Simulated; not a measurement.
# Cr2Sb2, PBE +U: a self-consistent calculation at fixed positions

Program: an electronic-structure code (development build), plane waves with its own PAW datasets. The cell is a known structure type with other elements put in, at an estimated volume. It was generated, and needn't be a real material.

## Input

Lengths are in Å, energies in eV and positions fractional. Keys for the starting density, mixing and convergence are left out.

```yaml
crystal:
  lattice:
    - [5.55480077, 2.77740038, 2.77740038]
    - [2.77740038, 5.55480077, 2.77740038]
    - [2.77740038, 2.77740038, 5.55480077]
  atoms:
    - { symbol: Cr, position: [0.0, 0.0, 0.0], spin: 3.0 }
    - { symbol: Cr, position: [0.5, 0.5, 0.5], spin: -3.0 }
    - { symbol: Sb, position: [0.25, 0.25, 0.25] }
    - { symbol: Sb, position: [0.75, 0.75, 0.75] }
kpoints:
  mp_grid: { grid: [5, 5, 5], shift: [0.0, 0.0, 0.0] }
magnetization:
  spin_polarized: true
scf:
  occupations: { method: fermi_dirac, width: 0.0398 }
hamiltonian:
  pseudopotentials: { kind: paw }
  xc: pbe
  hubbard:
    projectors: all-electron-ortho-atomic
    sites: [{ species: Cr, l: d, u_eff: 5.28 }]
basis:
  ecutwfc: 420
```

## Result

- Free energy: -19718.6841 eV per cell, -4929.6710 eV per atom (its zero depends on the PAW datasets)
- Energy extrapolated to zero smearing: -19718.6792 eV per cell
- Valence electrons: 58
- k-points at the start of the run: 19
- Spin: collinear
- Total spin moment of the cell: about 0.0 μB

Electrons near each atom are the smooth valence density's integral over a sphere (radii in Å: Cr 1.40, Sb 1.40). The spheres may overlap, only waves up to 11 Å⁻¹ are summed, and the values aren't ionic charges. The spin moments are the program's own, from other spheres that don't overlap.

| Atom | Electrons | Spin moment, μB |
|---|---|---|
| Cr 1 | 13.15 | 4.00 |
| Cr 2 | 13.15 | -4.00 |
| Sb 3 | 13.24 | 0.00 |
| Sb 4 | 13.24 | 0.00 |

Long-wave Fourier components of the smooth valence density, as the integral over the cell of the density times exp(-iG·r), in electrons:

| h k l | d, Å | Re | Im |
|---|---|---|---|
| 0 1 1 | 3.207 | 0.87 | 0.00 |
| 1 0 1 | 3.207 | 0.87 | 0.00 |
| 1 1 0 | 3.207 | 0.87 | 0.00 |
| 2 2 2 | 3.207 | 0.89 | 0.00 |
| 1 1 2 | 2.777 | 34.4 | 0.00 |
| 1 2 1 | 2.777 | 34.4 | 0.00 |
| 2 1 1 | 2.777 | 34.4 | 0.00 |
| 0 1 -1 | 1.964 | 24.6 | 0.00 |
| 1 0 -1 | 1.964 | 24.6 | 0.00 |
| 1 -1 0 | 1.964 | 24.6 | 0.00 |
| 2 3 3 | 1.964 | 24.6 | 0.00 |
| 3 2 3 | 1.964 | 24.6 | 0.00 |
| 3 3 2 | 1.964 | 24.6 | 0.00 |
| 0 0 2 | 1.675 | 1.57 | 0.00 |

This state isn't known to be the ground state.
